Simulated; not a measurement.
# Cs4Si2As3P, r2SCAN: a self-consistent calculation at fixed positions

Program: an electronic-structure code (development build), plane waves with its own PAW datasets. The cell is a crystal's, with a point defect. It was generated, and needn't be a real material.

## Input

Lengths are in Å, energies in eV and positions fractional. Keys for the starting density, mixing and convergence are left out.

```yaml
crystal:
  lattice:
    - [-0.191165, -0.156407, 6.474936]
    - [7.163377, -3.814246, 3.114929]
    - [7.477657, 4.048816, -3.544456]
  atoms:
    - { symbol: Cs, position: [0.280424, 0.061857, 0.625091] }
    - { symbol: Cs, position: [0.642568, 0.996929, 0.293245] }
    - { symbol: Cs, position: [0.188094, 0.711739, 0.022791] }
    - { symbol: Cs, position: [0.825807, 0.313418, 0.973643] }
    - { symbol: Si, position: [0.232117, 0.495121, 0.496993] }
    - { symbol: Si, position: [0.726456, 0.545339, 0.450965] }
    - { symbol: As, position: [0.395067, 0.701854, 0.483521] }
    - { symbol: As, position: [0.66607, 0.262556, 0.568762] }
    - { symbol: As, position: [0.126935, 0.454136, 0.72097] }
    - { symbol: P, position: [0.824972, 0.602546, 0.236798] }
kpoints:
  mp_grid: { grid: [4, 3, 3], shift: [0.5, 0.5, 0.5] }
magnetization:
  spin_polarized: false
scf:
  occupations: { method: fermi_dirac }
  lower_state_search: "off"
hamiltonian:
  pseudopotentials: { kind: paw }
  xc: r2scan
basis:
  ecutwfc: 500
```

## Result

- Free energy: -39379.7159 eV per cell, -3937.9716 eV per atom (its zero depends on the PAW datasets)
- Energy extrapolated to zero smearing: -39379.7154 eV per cell
- Valence electrons: 94
- k-points at the start of the run: 18
- Spin: not polarised

Electrons near each atom are the smooth valence density's integral over a sphere (radii in Å: Cs 1.40, Si 1.40, As 1.40, P 1.39). The spheres may overlap, only waves up to 11 Å⁻¹ are summed, and the values aren't ionic charges.

| Atom | Electrons |
|---|---|
| Cs 1 | 6.70 |
| Cs 2 | 6.69 |
| Cs 3 | 6.69 |
| Cs 4 | 6.69 |
| Si 5 | 3.54 |
| Si 6 | 3.58 |
| As 7 | 14.24 |
| As 8 | 14.08 |
| As 9 | 14.22 |
| P 10 | 4.62 |

Long-wave Fourier components of the smooth valence density, as its integral over the cell times exp(-iG·r), in electrons:

| h k l | d, Å | Re | Im |
|---|---|---|---|
| 0 1 1 | 7.309 | 20.6 | -9.37 |
| 0 0 1 | 6.896 | -27.8 | 11.2 |
| 0 1 0 | 6.728 | -18.8 | -3.38 |
| 1 0 -1 | 6.040 | 6.96 | -6.33 |
| 1 1 0 | 5.787 | 8.76 | 1.38 |
| 1 1 -1 | 5.067 | -4.48 | 4.76 |
| 1 0 0 | 4.839 | -5.97 | -4.12 |
| 1 0 -2 | 4.296 | -12.5 | 2.20 |
| 0 1 2 | 4.174 | -13.2 | 6.54 |
| 1 -1 -1 | 4.081 | 7.63 | 1.19 |
| 0 2 1 | 4.062 | -4.92 | 10.4 |
| 1 2 0 | 4.043 | 8.64 | -0.47 |
| 1 -1 -2 | 4.003 | -1.76 | -9.74 |
| 1 1 1 | 3.990 | -11.3 | -1.25 |

This state isn't known to be the ground state.
